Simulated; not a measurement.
# Si4Ce2Mn2, revPBE: a self-consistent calculation at fixed positions

Program: an electronic-structure code (development build), plane waves with its own PAW datasets. The cell is strained, with displaced atoms. It was generated, and needn't be a real material.

## Input

Lengths are in Å, energies in eV and positions fractional. Keys for the starting density, mixing and convergence are left out.

```yaml
crystal:
  lattice:
    - [4.09989, -0.040426, 0.151196]
    - [2.136095, -8.577054, 0.176108]
    - [-0.148369, 0.046283, -4.020388]
  atoms:
    - { symbol: Si, position: [0.458851, 0.060988, 0.748908] }
    - { symbol: Si, position: [0.544297, 0.931564, 0.249933] }
    - { symbol: Ce, position: [0.104324, 0.799124, 0.76846] }
    - { symbol: Ce, position: [0.898115, 0.205396, 0.262525] }
    - { symbol: Si, position: [0.314903, 0.348926, 0.750938] }
    - { symbol: Si, position: [0.679917, 0.64769, 0.257056] }
    - { symbol: Mn, position: [0.739649, 0.500867, 0.76965] }
    - { symbol: Mn, position: [0.230533, 0.505452, 0.241483] }
kpoints:
  mp_grid: { grid: [5, 2, 5], shift: [0.5, 0.0, 0.0] }
magnetization:
  spin_polarized: false
scf:
  occupations: { method: fermi_dirac, width: 0.0759 }
  lower_state_search: "off"
hamiltonian:
  pseudopotentials: { kind: paw }
  xc: revpbe
basis:
  ecutwfc: 420
```

## Result

- Free energy: -23525.5099 eV per cell, -2940.6887 eV per atom (its zero depends on the PAW datasets)
- Energy extrapolated to zero smearing: -23525.3669 eV per cell
- Valence electrons: 70
- k-points at the start of the run: 26
- Spin: not polarised

Electrons near each atom are the smooth valence density's integral over a sphere (radii in Å: Si 1.40, Ce 1.40, Mn 1.40). The spheres may overlap, only waves up to 11 Å⁻¹ are summed, and the values aren't ionic charges.

| Atom | Electrons |
|---|---|
| Si 1 | 3.70 |
| Si 2 | 3.71 |
| Ce 3 | 9.40 |
| Ce 4 | 9.38 |
| Si 5 | 3.69 |
| Si 6 | 3.79 |
| Mn 7 | 14.76 |
| Mn 8 | 14.76 |

Long-wave Fourier components of the smooth valence density, as its integral over the cell times exp(-iG·r), in electrons:

| h k l | d, Å | Re | Im |
|---|---|---|---|
| 0 1 0 | 8.554 | -20.2 | 0.59 |
| 0 2 0 | 4.277 | 14.5 | -0.53 |
| 0 0 1 | 4.011 | 2.31 | -0.10 |
| 1 1 0 | 3.996 | 4.76 | -0.38 |
| 1 0 0 | 3.962 | 6.06 | -0.01 |
| 0 1 -1 | 3.663 | 5.20 | 0.83 |
| 0 1 1 | 3.601 | -9.00 | 1.39 |
| 1 2 0 | 3.354 | -3.12 | 0.15 |
| 1 -1 0 | 3.295 | -4.02 | -0.05 |
| 0 2 -1 | 2.959 | 7.68 | 0.35 |
| 1 1 -1 | 2.946 | -13.1 | -1.76 |
| 1 0 -1 | 2.917 | 12.9 | 2.12 |
| 0 2 1 | 2.894 | -4.01 | 0.60 |
| 0 3 0 | 2.851 | -23.9 | 1.59 |

This state isn't known to be the ground state.
